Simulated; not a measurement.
# MnZnSb, r2SCAN +U with spin-orbit coupling: a self-consistent calculation at fixed positions

Program: an electronic-structure code (development build), plane waves with its own PAW datasets. The cell is a known structure type with other elements put in, then strained and with its atoms displaced. It was generated, and needn't be a real material.

## Input

Lengths are in Å, energies in eV and positions fractional. Keys for the starting density, mixing and convergence are left out.

```yaml
crystal:
  lattice:
    - [0.025271, 2.921737, 3.077883]
    - [3.063886, -0.010595, 3.113749]
    - [3.056075, 2.949792, -0.002784]
  atoms:
    - { symbol: Mn, position: [0.53114, 0.498146, 0.472844], spin: 4.5, spin_axis: [0.71951, 0.69448, -0.00066] }
    - { symbol: Zn, position: [0.256002, 0.245378, 0.243802] }
    - { symbol: Sb, position: [0.997692, 0.029466, 0.001256] }
kpoints:
  mp_grid: { grid: [5, 5, 5], shift: [0.0, 0.0, 0.0] }
magnetization:
  noncollinear: true
  spin_orbit: true
scf:
  occupations: { method: fermi_dirac }
hamiltonian:
  pseudopotentials: { kind: paw_fr }
  xc: r2scan
  hubbard:
    projectors: all-electron-ortho-atomic
    sites: [{ species: Mn, l: d, u_eff: 3.62 }]
basis:
  ecutwfc: 500
```

## Result

- Free energy: -13712.8549 eV per cell, -4570.9516 eV per atom (its zero depends on the PAW datasets)
- Energy extrapolated to zero smearing: -13712.8347 eV per cell
- Valence electrons: 42
- k-points at the start of the run: 125
- Spin: spinor wavefunctions
- Total spin moment of the cell: about (3.4, 3.3, 0.0) μB

Electrons near each atom are the smooth valence density's integral over a sphere (radii in Å: Mn 1.40, Zn 1.40, Sb 1.40). The spheres may overlap, only waves up to 11 Å⁻¹ are summed, and the values aren't ionic charges. The spin moments are the program's own, under a smooth weight round each atom that overlaps its neighbours', so an atom can show some of a neighbour's spin and they needn't add up to the total.

| Atom | Electrons | Spin moment (x, y, z), μB |
|---|---|---|
| Mn 1 | 14.07 | 3.01, 2.90, 0.00 |
| Zn 2 | 11.79 | 0.04, 0.04, 0.00 |
| Sb 3 | 13.39 | 0.03, 0.03, 0.00 |

Eigenvalues of the Hubbard occupation matrices (spin and orbital together):

- Mn 1 3d: 0.06 0.08 0.09 0.09 0.10 0.99 0.99 0.99 0.99 0.99

Long-wave Fourier components of the smooth valence density, as its integral over the cell times exp(-iG·r), in electrons:

| h k l | d, Å | Re | Im |
|---|---|---|---|
| 0 1 0 | 3.515 | -1.08 | -11.1 |
| 0 0 1 | 3.504 | -0.66 | -11.1 |
| 1 1 1 | 3.499 | -1.61 | 7.50 |
| 1 0 0 | 3.461 | -1.31 | -6.77 |
| 1 1 0 | 3.097 | 10.7 | -3.41 |
| 0 1 1 | 3.047 | 10.5 | -0.41 |
| 1 0 1 | 2.941 | 10.5 | -0.22 |
| 1 2 1 | 2.184 | 21.1 | -1.90 |
| 1 0 -1 | 2.160 | 20.7 | -3.29 |
| 0 1 -1 | 2.146 | 20.9 | -2.46 |
| 1 1 2 | 2.122 | 20.7 | 0.56 |
| 2 1 1 | 2.119 | 20.6 | -2.71 |
| 1 -1 0 | 2.110 | 20.4 | -0.86 |
| 1 2 0 | 1.867 | -2.08 | 5.27 |

This state isn't known to be the ground state.
